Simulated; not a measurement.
# O8Ta2Li2, PBE: a self-consistent calculation at fixed positions

Program: an electronic-structure code (development build), plane waves with its own PAW datasets. The cell is a known structure type with other elements put in, at an estimated volume. It was generated, and needn't be a real material.

## Input

Lengths are in Å, energies in eV and positions fractional. Keys for the starting density, mixing and convergence are left out.

```yaml
crystal:
  lattice:
    - [4.947258, 0.0, 0.0]
    - [0.0, 5.120978, 0.0]
    - [-0.506197, 0.0, 4.752323]
  atoms:
    - { symbol: O, position: [0.0995, 0.0844, 0.2505] }
    - { symbol: O, position: [0.4005, 0.0844, 0.7495] }
    - { symbol: O, position: [0.9005, 0.9156, 0.7495] }
    - { symbol: O, position: [0.5995, 0.9156, 0.2505] }
    - { symbol: O, position: [0.5018, 0.433, 0.2704] }
    - { symbol: O, position: [0.9982, 0.433, 0.7296] }
    - { symbol: O, position: [0.4982, 0.567, 0.7296] }
    - { symbol: O, position: [0.0018, 0.567, 0.2704] }
    - { symbol: Ta, position: [0.25, 0.3038, 0.0] }
    - { symbol: Ta, position: [0.75, 0.6962, 0.0] }
    - { symbol: Li, position: [0.25, 0.7681, 0.5] }
    - { symbol: Li, position: [0.75, 0.2319, 0.5] }
kpoints:
  mp_grid: { grid: [4, 4, 4], shift: [0.5, 0.0, 0.5] }
magnetization:
  spin_polarized: false
scf:
  occupations: { method: fermi_dirac }
  lower_state_search: "off"
hamiltonian:
  pseudopotentials: { kind: paw }
  xc: pbe
basis:
  ecutwfc: 420
```

## Result

- Free energy: -24812.1670 eV per cell, -2067.6806 eV per atom (its zero depends on the PAW datasets)
- Energy extrapolated to zero smearing: -24811.9828 eV per cell
- Valence electrons: 80
- k-points at the start of the run: 24
- Spin: not polarised

Electrons near each atom are the smooth valence density's integral over a sphere (radii in Å: O 0.95, Ta 1.40, Li 1.40). The spheres may overlap, only waves up to 11 Å⁻¹ are summed, and the values aren't ionic charges.

| Atom | Electrons |
|---|---|
| O 1 | 5.60 |
| O 2 | 5.60 |
| O 3 | 5.60 |
| O 4 | 5.60 |
| O 5 | 5.74 |
| O 6 | 5.74 |
| O 7 | 5.74 |
| O 8 | 5.74 |
| Ta 9 | 12.66 |
| Ta 10 | 12.66 |
| Li 11 | 3.72 |
| Li 12 | 3.72 |

Long-wave Fourier components of the smooth valence density, as its integral over the cell times exp(-iG·r), in electrons:

| h k l | d, Å | Re | Im |
|---|---|---|---|
| 0 1 0 | 5.121 | -7.04 | 0.00 |
| 0 0 1 | 4.752 | 11.2 | 0.00 |
| 1 1 0 | 3.548 | -16.1 | 0.00 |
| 1 -1 0 | 3.548 | 16.1 | 0.00 |
| 0 1 1 | 3.483 | -3.26 | 0.00 |
| 0 1 -1 | 3.483 | -3.26 | 0.00 |
| 1 1 -1 | 2.953 | -15.8 | 0.00 |
| 1 -1 -1 | 2.953 | 15.8 | 0.00 |
| 1 1 1 | 2.744 | -14.6 | 0.00 |
| 1 -1 1 | 2.744 | 14.6 | 0.00 |
| 0 2 0 | 2.561 | 6.52 | 0.00 |
| 2 0 0 | 2.460 | 6.55 | 0.00 |
| 0 0 2 | 2.376 | -16.3 | 0.00 |
| 2 0 -1 | 2.285 | 6.17 | 0.00 |

This state isn't known to be the ground state.
